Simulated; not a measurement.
# Ca2Ni2Ge2H2, r2SCAN +U: a self-consistent calculation at fixed positions

Program: an electronic-structure code (development build), plane waves with its own PAW datasets. The cell is a slab in vacuum. It was generated, and needn't be a real material.

## Input

Lengths are in Å, energies in eV and positions fractional. Keys for the starting density, mixing and convergence are left out.

```yaml
crystal:
  lattice:
    - [3.984239, 0.0, 0.0]
    - [-0.023818, -4.026682, 0.0]
    - [0.0, 0.0, 23.81826132]
  atoms:
    - { symbol: Ca, position: [0.255046, 0.222666, 0.52727617] }
    - { symbol: Ca, position: [0.757321, 0.721603, 0.42923763] }
    - { symbol: Ni, position: [0.239506, 0.753787, 0.64313096] }
    - { symbol: Ni, position: [0.743959, 0.24693, 0.63802106] }
    - { symbol: Ge, position: [0.230307, 0.232866, 0.35686904] }
    - { symbol: Ge, position: [0.760212, 0.730498, 0.58759958] }
    - { symbol: H, position: [0.243132, 0.698213, 0.47190618] }
    - { symbol: H, position: [0.789793, 0.235171, 0.47326948] }
kpoints:
  mp_grid: { grid: [5, 5, 1], shift: [0.5, 0.5, 0.0] }
magnetization:
  spin_polarized: false
scf:
  occupations: { method: fermi_dirac }
  lower_state_search: "off"
hamiltonian:
  pseudopotentials: { kind: paw }
  xc: r2scan
  hubbard:
    projectors: all-electron-ortho-atomic
    sites: [{ species: Ni, l: d, u_eff: 4.31 }]
efield:
  axis: 3
  dipole_correction: true
  amplitude: -0.261
basis:
  ecutwfc: 500
```

## Result

- Free energy: -23967.0953 eV per cell, -2995.8869 eV per atom (its zero depends on the PAW datasets)
- Energy extrapolated to zero smearing: -23967.0273 eV per cell
- Valence electrons: 86
- k-points at the start of the run: 13
- Spin: not polarised

Electrons near each atom are the smooth valence density's integral over a sphere (radii in Å: Ca 1.40, Ni 1.38, Ge 1.40, H 0.66). The spheres may overlap, only waves up to 11 Å⁻¹ are summed, and the values aren't ionic charges.

| Atom | Electrons |
|---|---|
| Ca 1 | 8.40 |
| Ca 2 | 8.43 |
| Ni 3 | 17.39 |
| Ni 4 | 17.44 |
| Ge 5 | 12.42 |
| Ge 6 | 13.10 |
| H 7 | 0.67 |
| H 8 | 0.67 |

Eigenvalues of the Hubbard occupation matrices (for one spin):

- Ni 3 3d: 0.84 0.88 0.92 0.95 0.97
- Ni 4 3d: 0.85 0.87 0.92 0.94 0.97

Long-wave Fourier components of the smooth valence density, as the integral over the cell of the density times exp(-iG·r), in electrons:

| h k l | d, Å | Re | Im |
|---|---|---|---|
| 0 0 1 | 23.818 | -63.8 | 21.2 |
| 0 0 2 | 11.909 | 13.0 | -28.7 |
| 0 0 3 | 7.939 | 31.7 | 18.5 |
| 0 0 4 | 5.955 | -43.3 | 1.10 |
| 0 0 5 | 4.764 | 21.3 | -16.2 |
| 0 1 0 | 4.027 | 0.20 | 0.12 |
| 1 0 0 | 3.984 | 2.89 | 0.28 |
| 0 1 1 | 3.970 | -10.3 | -2.01 |
| 0 1 -1 | 3.970 | 10.7 | -1.28 |
| 0 0 6 | 3.970 | 11.1 | 17.4 |
| 1 0 1 | 3.930 | -11.9 | -3.05 |
| 1 0 -1 | 3.930 | 7.81 | -1.96 |
| 0 1 2 | 3.814 | 11.7 | 4.58 |
| 0 1 -2 | 3.814 | -13.4 | 3.96 |

This state isn't known to be the ground state. Spin polarisation was switched off, and a magnetic state may lie much lower.
